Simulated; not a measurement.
# BeCaF6, a composed functional: a self-consistent calculation at fixed positions

Program: an electronic-structure code (development build), plane waves with its own PAW datasets. The cell is a known structure type with other elements put in, then strained and with its atoms displaced. It was generated, and needn't be a real material.

## Input

Lengths are in Å, energies in eV and positions fractional. Keys for the starting density, mixing and convergence are left out.

```yaml
crystal:
  lattice:
    - [2.721134, 4.609087, -0.078427]
    - [-2.607312, 4.543372, -0.012752]
    - [-0.096005, -3.097362, 4.646625]
  atoms:
    - { symbol: Be, position: [0.973967, 0.005625, 0.969621] }
    - { symbol: Ca, position: [0.449422, 0.504249, 0.482379] }
    - { symbol: F, position: [0.211786, 0.639121, 0.774961] }
    - { symbol: F, position: [0.947173, 0.220509, 0.808659] }
    - { symbol: F, position: [0.611134, 0.94843, 0.786309] }
    - { symbol: F, position: [0.79333, 0.346604, 0.228904] }
    - { symbol: F, position: [0.061105, 0.780751, 0.242557] }
    - { symbol: F, position: [0.342472, 0.088735, 0.220821] }
kpoints:
  mp_grid: { grid: [4, 4, 4], shift: [0.5, 0.0, 0.0] }
magnetization:
  spin_polarized: false
scf:
  occupations: { method: gaussian, width: 0.013 }
  lower_state_search: "off"
hamiltonian:
  pseudopotentials: { kind: paw }
  xc:
    exchange: { pbe: { weight: 1.0, kappa: 0.981, mu: 0.207 } }
    correlation: pbe
basis:
  ecutwfc: 420
```

## Result

- Free energy: -6756.4031 eV per cell, -844.5504 eV per atom (its zero depends on the PAW datasets)
- Energy extrapolated to zero smearing: -6756.4013 eV per cell
- Valence electrons: 54
- k-points at the start of the run: 32
- Spin: not polarised

Electrons near each atom are the smooth valence density's integral over a sphere (radii in Å: Be 1.31, Ca 1.40, F 0.96). The spheres may overlap, only waves up to 11 Å⁻¹ are summed, and the values aren't ionic charges.

| Atom | Electrons |
|---|---|
| Be 1 | 2.83 |
| Ca 2 | 8.61 |
| F 3 | 6.60 |
| F 4 | 6.60 |
| F 5 | 6.58 |
| F 6 | 6.54 |
| F 7 | 6.59 |
| F 8 | 6.60 |

Long-wave Fourier components of the smooth valence density, as its integral over the cell times exp(-iG·r), in electrons:

| h k l | d, Å | Re | Im |
|---|---|---|---|
| 0 0 1 | 4.614 | 0.62 | -1.12 |
| 1 1 -1 | 4.369 | -1.91 | -1.97 |
| 1 0 0 | 4.369 | 0.74 | -3.71 |
| 0 1 0 | 4.341 | -0.26 | -1.47 |
| 1 0 -1 | 3.919 | 9.64 | 3.52 |
| 0 1 -1 | 3.785 | 11.8 | -2.99 |
| 1 1 0 | 3.782 | 9.52 | 1.72 |
| 1 1 -2 | 2.786 | 4.04 | -1.68 |
| 0 1 1 | 2.771 | 4.36 | -1.19 |
| 1 0 1 | 2.736 | 4.86 | 1.24 |
| 2 1 -1 | 2.675 | -10.9 | 0.21 |
| 1 -1 0 | 2.663 | -8.72 | 1.67 |
| 1 2 -1 | 2.619 | -6.57 | -0.28 |
| 1 0 -2 | 2.413 | -7.37 | -0.85 |

This state isn't known to be the ground state.
